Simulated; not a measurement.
# LuZn, HSE06: a self-consistent calculation at fixed positions

Program: an electronic-structure code (development build), plane waves with its own PAW datasets. The cell is a known structure type with other elements put in, at an estimated volume. It was generated, and needn't be a real material.

## Input

Lengths are in Å, energies in eV and positions fractional. Keys for the starting density, mixing and convergence are left out.

```yaml
crystal:
  lattice:
    - [3.281873, 0.0, 0.0]
    - [0.0, 3.281873, 0.0]
    - [0.0, 0.0, 3.281873]
  atoms:
    - { symbol: Lu, position: [0.5, 0.5, 0.5] }
    - { symbol: Zn, position: [0.0, 0.0, 0.0] }
kpoints:
  mp_grid: { grid: [4, 4, 4], shift: [0, 0, 0] }
magnetization:
  spin_polarized: false
scf:
  occupations: { method: fermi_dirac }
hamiltonian:
  pseudopotentials: { kind: paw }
  xc: hse06
basis:
  ecutwfc: 420
```

## Result

The hybrid ran on the mesh above. Its free energy and density were then corrected to a 6×6×6 mesh, by adding the change that a PBE run showed between the two meshes.

- Free energy: -18051.3899 eV per cell, -9025.6949 eV per atom (its zero depends on the PAW datasets)
- Valence electrons: 37
- k-points at the start of the run: 10
- Spin: not polarised

Electrons near each atom are the smooth valence density's integral over a sphere (radii in Å: Lu 1.40, Zn 1.40). The spheres may overlap, only waves up to 11 Å⁻¹ are summed, and the values aren't ionic charges.

| Atom | Electrons |
|---|---|
| Lu 1 | 22.99 |
| Zn 2 | 11.59 |

Long-wave Fourier components of the smooth valence density, as its integral over the cell times exp(-iG·r), in electrons:

| h k l | d, Å | Re | Im |
|---|---|---|---|
| 0 0 1 | 3.282 | -9.14 | 0.00 |
| 0 1 0 | 3.282 | -9.14 | 0.00 |
| 1 0 0 | 3.282 | -9.14 | 0.00 |
| 0 1 1 | 2.321 | 21.5 | 0.00 |
| 0 1 -1 | 2.321 | 21.5 | 0.00 |
| 1 0 1 | 2.321 | 21.5 | 0.00 |
| 1 0 -1 | 2.321 | 21.5 | 0.00 |
| 1 1 0 | 2.321 | 21.5 | 0.00 |
| 1 -1 0 | 2.321 | 21.5 | 0.00 |
| 1 1 1 | 1.895 | -5.92 | 0.00 |
| 1 1 -1 | 1.895 | -5.92 | 0.00 |
| 1 -1 1 | 1.895 | -5.92 | 0.00 |
| 1 -1 -1 | 1.895 | -5.92 | 0.00 |
| 0 0 2 | 1.641 | 15.2 | 0.00 |

This state isn't known to be the ground state.
